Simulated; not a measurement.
# CaMn2Sb2, PBE: a self-consistent calculation at fixed positions

Program: an electronic-structure code (development build), plane waves with its own PAW datasets. The cell is a known structure type with other elements put in, at an estimated volume. It was generated, and needn't be a real material.

## Input

Lengths are in Å, energies in eV and positions fractional. Keys for the starting density, mixing and convergence are left out.

```yaml
crystal:
  lattice:
    - [4.610346, 0.0, 0.0]
    - [-2.305173, 3.99268, 0.0]
    - [0.0, 0.0, 7.584335]
  atoms:
    - { symbol: Ca, position: [0.0, 0.0, 0.0] }
    - { symbol: Mn, position: [0.3333, 0.6667, 0.62] }
    - { symbol: Mn, position: [0.6667, 0.3333, 0.38] }
    - { symbol: Sb, position: [0.3333, 0.6667, 0.26] }
    - { symbol: Sb, position: [0.6667, 0.3333, 0.74] }
kpoints:
  mp_grid: { grid: [5, 5, 3], shift: [0.0, 0.0, 0.0] }
magnetization:
  spin_polarized: false
scf:
  occupations: { method: fermi_dirac }
  lower_state_search: "off"
hamiltonian:
  pseudopotentials: { kind: paw }
  xc: pbe
basis:
  ecutwfc: 420
```

## Result

- Free energy: -22581.5167 eV per cell, -4516.3033 eV per atom (its zero depends on the PAW datasets)
- Energy extrapolated to zero smearing: -22581.3145 eV per cell
- Valence electrons: 70
- k-points at the start of the run: 24
- Spin: not polarised

Electrons near each atom are the smooth valence density's integral over a sphere (radii in Å: Ca 1.40, Mn 1.40, Sb 1.40). The spheres may overlap, only waves up to 11 Å⁻¹ are summed, and the values aren't ionic charges.

| Atom | Electrons |
|---|---|
| Ca 1 | 8.34 |
| Mn 2 | 14.06 |
| Mn 3 | 14.06 |
| Sb 4 | 13.14 |
| Sb 5 | 13.14 |

Long-wave Fourier components of the smooth valence density, as its integral over the cell times exp(-iG·r), in electrons:

| h k l | d, Å | Re | Im |
|---|---|---|---|
| 0 0 1 | 7.584 | -13.4 | 0.00 |
| 0 1 0 | 3.993 | -16.0 | 0.00 |
| 1 0 0 | 3.993 | -16.0 | 0.00 |
| 1 -1 0 | 3.993 | -16.1 | 0.00 |
| 0 0 2 | 3.792 | -12.8 | 0.00 |
| 0 1 1 | 3.533 | 19.0 | 0.00 |
| 0 1 -1 | 3.533 | 11.2 | 0.00 |
| 1 0 1 | 3.533 | 11.2 | 0.00 |
| 1 0 -1 | 3.533 | 19.0 | 0.00 |
| 1 -1 1 | 3.533 | 19.0 | 0.00 |
| 1 -1 -1 | 3.533 | 11.2 | 0.00 |
| 0 1 2 | 2.750 | 27.8 | 0.00 |
| 0 1 -2 | 2.750 | -2.38 | 0.00 |
| 1 0 2 | 2.750 | -2.38 | 0.00 |

This state isn't known to be the ground state.
